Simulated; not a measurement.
# O2S2La2Cu2, r2SCAN: a self-consistent calculation at fixed positions

Program: an electronic-structure code (development build), plane waves with its own PAW datasets. The cell is a slab in vacuum. It was generated, and needn't be a real material.

## Input

Lengths are in Å, energies in eV and positions fractional. Keys for the starting density, mixing and convergence are left out.

```yaml
crystal:
  lattice:
    - [3.977953, 0.0, 0.0]
    - [-0.030806, -3.989176, 0.0]
    - [0.0, 0.0, 24.09055603]
  atoms:
    - { symbol: O, position: [0.767443, 0.257229, 0.41469831] }
    - { symbol: O, position: [0.257196, 0.744508, 0.40418998] }
    - { symbol: S, position: [0.231784, 0.260067, 0.64716464] }
    - { symbol: S, position: [0.731229, 0.733924, 0.52801512] }
    - { symbol: La, position: [0.226698, 0.242728, 0.45831484] }
    - { symbol: La, position: [0.762898, 0.737834, 0.35283536] }
    - { symbol: Cu, position: [0.737351, 0.255289, 0.58189501] }
    - { symbol: Cu, position: [0.216653, 0.763589, 0.58221796] }
kpoints:
  mp_grid: { grid: [5, 5, 1], shift: [0.0, 0.0, 0.0] }
magnetization:
  spin_polarized: false
scf:
  occupations: { method: fermi_dirac }
  lower_state_search: "off"
hamiltonian:
  pseudopotentials: { kind: paw }
  xc: r2scan
efield:
  axis: 3
  dipole_correction: true
basis:
  ecutwfc: 500
```

## Result

- Free energy: -28749.0786 eV per cell, -3593.6348 eV per atom (its zero depends on the PAW datasets)
- Energy extrapolated to zero smearing: -28748.9931 eV per cell
- Valence electrons: 84
- k-points at the start of the run: 13
- Spin: not polarised

Electrons near each atom are the smooth valence density's integral over a sphere (radii in Å: O 0.95, S 1.32, La 1.40, Cu 1.40). The spheres may overlap, only waves up to 11 Å⁻¹ are summed, and the values aren't ionic charges.

| Atom | Electrons |
|---|---|
| O 1 | 5.78 |
| O 2 | 5.75 |
| S 3 | 5.12 |
| S 4 | 5.48 |
| La 5 | 8.38 |
| La 6 | 8.21 |
| Cu 7 | 18.45 |
| Cu 8 | 18.44 |

Long-wave Fourier components of the smooth valence density, as its integral over the cell times exp(-iG·r), in electrons:

| h k l | d, Å | Re | Im |
|---|---|---|---|
| 0 0 1 | 24.091 | -69.2 | 6.63 |
| 0 0 2 | 12.045 | 33.9 | -13.9 |
| 0 0 3 | 8.030 | 3.07 | 19.5 |
| 0 0 4 | 6.023 | -27.1 | -20.1 |
| 0 0 5 | 4.818 | 35.5 | 14.1 |
| 0 0 6 | 4.015 | -33.2 | -3.24 |
| 0 1 0 | 3.989 | -0.37 | -0.17 |
| 1 0 0 | 3.978 | 3.73 | 0.27 |
| 0 1 1 | 3.936 | 5.70 | 1.62 |
| 0 1 -1 | 3.936 | -5.40 | 0.29 |
| 1 0 1 | 3.925 | 1.85 | 0.72 |
| 1 0 -1 | 3.925 | -7.88 | -0.36 |
| 0 1 2 | 3.787 | -4.68 | -3.60 |
| 0 1 -2 | 3.787 | 5.26 | -1.56 |

This state isn't known to be the ground state.
